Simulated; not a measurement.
# K2Nd2O4, PBEsol with spin-orbit coupling: a self-consistent calculation at fixed positions

Program: an electronic-structure code (development build), plane waves with its own PAW datasets. The cell is a known structure type with other elements put in, at an estimated volume. It was generated, and needn't be a real material.

## Input

Lengths are in Å, energies in eV and positions fractional. Keys for the starting density, mixing and convergence are left out.

```yaml
crystal:
  lattice:
    - [3.678964, -2.124048, 6.751499]
    - [-1.839482, 3.186076, 0.0]
    - [3.678964, 2.124048, -6.751499]
  atoms:
    - { symbol: K, position: [0.0, 0.0, 0.0] }
    - { symbol: K, position: [0.5, 0.0, 0.5] }
    - { symbol: Nd, position: [0.0, 0.0, 0.5], spin: 3, spin_axis: [0.46121, 0.26628, -0.84639] }
    - { symbol: Nd, position: [0.5, 0.0, 0.0], spin: 3, spin_axis: [0.46121, 0.26628, -0.84639] }
    - { symbol: O, position: [0.46692, 0.46692, 0.76654] }
    - { symbol: O, position: [0.96692, 0.46692, 0.26654] }
    - { symbol: O, position: [0.03308, 0.53308, 0.73346] }
    - { symbol: O, position: [0.53308, 0.53308, 0.23346] }
kpoints:
  mp_grid: { grid: [4, 6, 3], shift: [0.0, 0.5, 0.5] }
magnetization:
  noncollinear: true
  spin_orbit: true
scf:
  occupations: { method: gaussian, width: 0.1227 }
hamiltonian:
  pseudopotentials: { kind: paw_fr }
  xc: pbesol
basis:
  ecutwfc: 420
```

## Result

- Free energy: -19770.5281 eV per cell, -2471.3160 eV per atom (its zero depends on the PAW datasets)
- Energy extrapolated to zero smearing: -19770.5270 eV per cell
- Valence electrons: 70
- k-points at the start of the run: 36
- Spin: spinor wavefunctions
- Total spin moment of the cell: about (4.9, 2.9, -0.9) μB

Electrons near each atom are the smooth valence density's integral over a sphere (radii in Å: K 1.40, Nd 1.40, O 0.95). The spheres may overlap, only waves up to 11 Å⁻¹ are summed, and the values aren't ionic charges. The spin moments are the program's own, under a smooth weight round each atom that overlaps its neighbours', so an atom can show some of a neighbour's spin and they needn't add up to the total.

| Atom | Electrons | Spin moment (x, y, z), μB |
|---|---|---|
| K 1 | 7.84 | 0.00, 0.00, 0.00 |
| K 2 | 7.84 | 0.00, 0.00, 0.00 |
| Nd 3 | 11.46 | 2.34, 1.38, -0.44 |
| Nd 4 | 11.46 | 2.34, 1.38, -0.44 |
| O 5 | 5.54 | -0.02, -0.01, 0.00 |
| O 6 | 5.54 | -0.02, -0.01, 0.00 |
| O 7 | 5.54 | -0.02, -0.01, 0.00 |
| O 8 | 5.54 | -0.02, -0.01, 0.00 |

Long-wave Fourier components of the smooth valence density, as its integral over the cell times exp(-iG·r), in electrons:

| h k l | d, Å | Re | Im |
|---|---|---|---|
| 1 0 -1 | 6.752 | -15.0 | 0.00 |
| 2 0 -2 | 3.376 | 10.2 | 0.00 |
| 1 0 1 | 3.147 | -1.35 | 0.00 |
| 1 -1 1 | 3.147 | -1.35 | 0.00 |
| 1 -1 -1 | 3.147 | -1.35 | 0.00 |
| 0 1 0 | 3.039 | 5.61 | 0.00 |
| 0 0 2 | 3.039 | 5.61 | 0.00 |
| 2 -1 0 | 3.039 | 5.61 | 0.00 |
| 0 1 -2 | 2.697 | 36.0 | 0.00 |
| 2 0 0 | 2.697 | 36.0 | 0.00 |
| 2 -1 -2 | 2.697 | 36.0 | 0.00 |
| 1 1 -1 | 2.504 | 5.88 | 0.00 |
| 1 0 -3 | 2.504 | 5.87 | 0.00 |
| 3 -1 -1 | 2.504 | 5.88 | 0.00 |

This state isn't known to be the ground state. An open f shell has many self-consistent states, and a run often ends in a higher one.
